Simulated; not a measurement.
# Ag8Eu4, PBE: a self-consistent calculation at fixed positions

Program: an electronic-structure code (development build), plane waves with its own PAW datasets. The cell matches entry 1509794 of the Crystallography Open Database, at 0.970 times its volume per atom.

## Input

Lengths are in Å, energies in eV and positions fractional. Keys for the starting density, mixing and convergence are left out.

```yaml
crystal:
  lattice:
    - [0.0, 0.0, 8.13145522]
    - [-4.73633758, 7.45738084, 0.0]
    - [2.36816879, 3.72869042, -4.06572761]
  atoms:
    - { symbol: Ag, position: [0.2, 0.03, 0.06] }
    - { symbol: Ag, position: [0.7, 0.53, 0.06] }
    - { symbol: Ag, position: [0.39, 0.22, 0.44] }
    - { symbol: Ag, position: [0.89, 0.72, 0.44] }
    - { symbol: Ag, position: [0.3, 0.47, 0.94] }
    - { symbol: Ag, position: [0.8, 0.97, 0.94] }
    - { symbol: Ag, position: [0.11, 0.28, 0.56] }
    - { symbol: Ag, position: [0.61, 0.78, 0.56] }
    - { symbol: Eu, position: [0.165, 0.625, 0.25] }
    - { symbol: Eu, position: [0.665, 0.125, 0.25] }
    - { symbol: Eu, position: [0.335, 0.875, 0.75] }
    - { symbol: Eu, position: [0.835, 0.375, 0.75] }
kpoints:
  mp_grid: { grid: [3, 3, 5], shift: [0.5, 0.0, 0.5] }
magnetization:
  spin_polarized: true
scf:
  occupations: { method: fermi_dirac }
hamiltonian:
  pseudopotentials: { kind: paw }
  xc: pbe
basis:
  ecutwfc: 420
```

## Result

- Free energy: -95794.1266 eV per cell, -7982.8439 eV per atom (its zero depends on the PAW datasets)
- Energy extrapolated to zero smearing: -95793.9535 eV per cell
- Valence electrons: 220
- k-points at the start of the run: 23
- Spin: collinear

Electrons near each atom are the smooth valence density's integral over a sphere (radii in Å: Ag 1.40, Eu 1.40). The spheres may overlap, only waves up to 11 Å⁻¹ are summed, and the values aren't ionic charges. The spin moments are the program's own, from other spheres that don't overlap.

| Atom | Electrons | Spin moment, μB |
|---|---|---|
| Ag 1 | 18.13 | 0.00 |
| Ag 2 | 18.13 | 0.00 |
| Ag 3 | 18.13 | 0.00 |
| Ag 4 | 18.13 | 0.00 |
| Ag 5 | 18.13 | 0.00 |
| Ag 6 | 18.13 | 0.00 |
| Ag 7 | 18.13 | 0.00 |
| Ag 8 | 18.13 | 0.00 |
| Eu 9 | 14.76 | 6.78 |
| Eu 10 | 14.76 | 6.78 |
| Eu 11 | 14.76 | 6.78 |
| Eu 12 | 14.76 | 6.78 |

Long-wave Fourier components of the smooth valence density, as its integral over the cell times exp(-iG·r), in electrons:

| h k l | d, Å | Re | Im |
|---|---|---|---|
| 1 1 0 | 5.496 | -29.2 | 0.00 |
| 1 -1 -1 | 5.496 | 29.2 | 0.00 |
| 1 1 -1 | 4.093 | 11.4 | 0.00 |
| 1 -1 0 | 4.093 | 11.4 | 0.00 |
| 2 0 -1 | 4.066 | -22.3 | 0.00 |
| 0 2 1 | 3.729 | 38.6 | 0.00 |
| 2 2 -1 | 2.851 | -47.9 | 0.00 |
| 2 0 0 | 2.851 | -47.9 | 0.00 |
| 2 0 -2 | 2.851 | 47.9 | 0.00 |
| 2 -2 -1 | 2.851 | 47.9 | 0.00 |
| 1 1 1 | 2.756 | 68.0 | 0.00 |
| 1 3 0 | 2.756 | 68.0 | 0.00 |
| 1 -3 -1 | 2.756 | 68.0 | 0.00 |
| 1 -1 -2 | 2.756 | 68.0 | 0.00 |

This state isn't known to be the ground state.
